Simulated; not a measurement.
# IrCs2F6, r2SCAN: a self-consistent calculation at fixed positions

Program: an electronic-structure code (development build), plane waves with its own PAW datasets. The cell is strained, with displaced atoms. It was generated, and needn't be a real material.

## Input

Lengths are in Å, energies in eV and positions fractional. Keys for the starting density, mixing and convergence are left out.

```yaml
crystal:
  lattice:
    - [6.097779, 0.059165, 0.0273]
    - [-2.997651, 5.343514, 0.029967]
    - [0.021904, 0.040411, 5.005971]
  atoms:
    - { symbol: Ir, position: [0.993193, 0.991688, 0.504652] }
    - { symbol: Cs, position: [0.66576, 0.329174, 0.197699] }
    - { symbol: Cs, position: [0.335511, 0.669767, 0.80421] }
    - { symbol: F, position: [0.157439, 0.306688, 0.282892] }
    - { symbol: F, position: [0.700442, 0.848118, 0.280814] }
    - { symbol: F, position: [0.149194, 0.857235, 0.271991] }
    - { symbol: F, position: [0.296372, 0.151613, 0.717267] }
    - { symbol: F, position: [0.85181, 0.697342, 0.717104] }
    - { symbol: F, position: [0.852151, 0.156687, 0.704097] }
kpoints:
  mp_grid: { grid: [4, 4, 4], shift: [0.5, 0.0, 0.0] }
magnetization:
  spin_polarized: false
scf:
  occupations: { method: fermi_dirac }
  lower_state_search: "off"
hamiltonian:
  pseudopotentials: { kind: paw }
  xc: r2scan
basis:
  ecutwfc: 500
```

## Result

- Free energy: -28183.4191 eV per cell, -3131.4910 eV per atom (its zero depends on the PAW datasets)
- Energy extrapolated to zero smearing: -28183.2896 eV per cell
- Valence electrons: 77
- k-points at the start of the run: 32
- Spin: not polarised

Electrons near each atom are the smooth valence density's integral over a sphere (radii in Å: Ir 1.40, Cs 1.40, F 0.96). The spheres may overlap, only waves up to 11 Å⁻¹ are summed, and the values aren't ionic charges.

| Atom | Electrons |
|---|---|
| Ir 1 | 16.61 |
| Cs 2 | 6.70 |
| Cs 3 | 6.70 |
| F 4 | 6.72 |
| F 5 | 6.74 |
| F 6 | 6.75 |
| F 7 | 6.73 |
| F 8 | 6.77 |
| F 9 | 6.76 |

Long-wave Fourier components of the smooth valence density, as the integral over the cell of the density times exp(-iG·r), in electrons:

| h k l | d, Å | Re | Im |
|---|---|---|---|
| 0 1 0 | 5.372 | 18.8 | 0.39 |
| 1 0 0 | 5.347 | 19.0 | 0.28 |
| 1 -1 0 | 5.260 | 19.2 | -0.28 |
| 0 0 1 | 5.005 | -17.6 | 0.10 |
| 0 1 1 | 3.692 | -13.8 | 0.21 |
| 1 0 1 | 3.683 | -15.9 | -0.49 |
| 0 1 -1 | 3.633 | -15.6 | 0.31 |
| 1 -1 -1 | 3.627 | -15.7 | -0.51 |
| 1 0 -1 | 3.626 | -13.8 | -1.71 |
| 1 -1 1 | 3.625 | -13.6 | -0.67 |
| 1 1 0 | 3.114 | 6.13 | 0.75 |
| 1 -2 0 | 3.062 | 6.01 | -1.42 |
| 2 -1 0 | 3.048 | 6.19 | -0.82 |
| 0 2 0 | 2.686 | -8.31 | 1.37 |

This state isn't known to be the ground state.
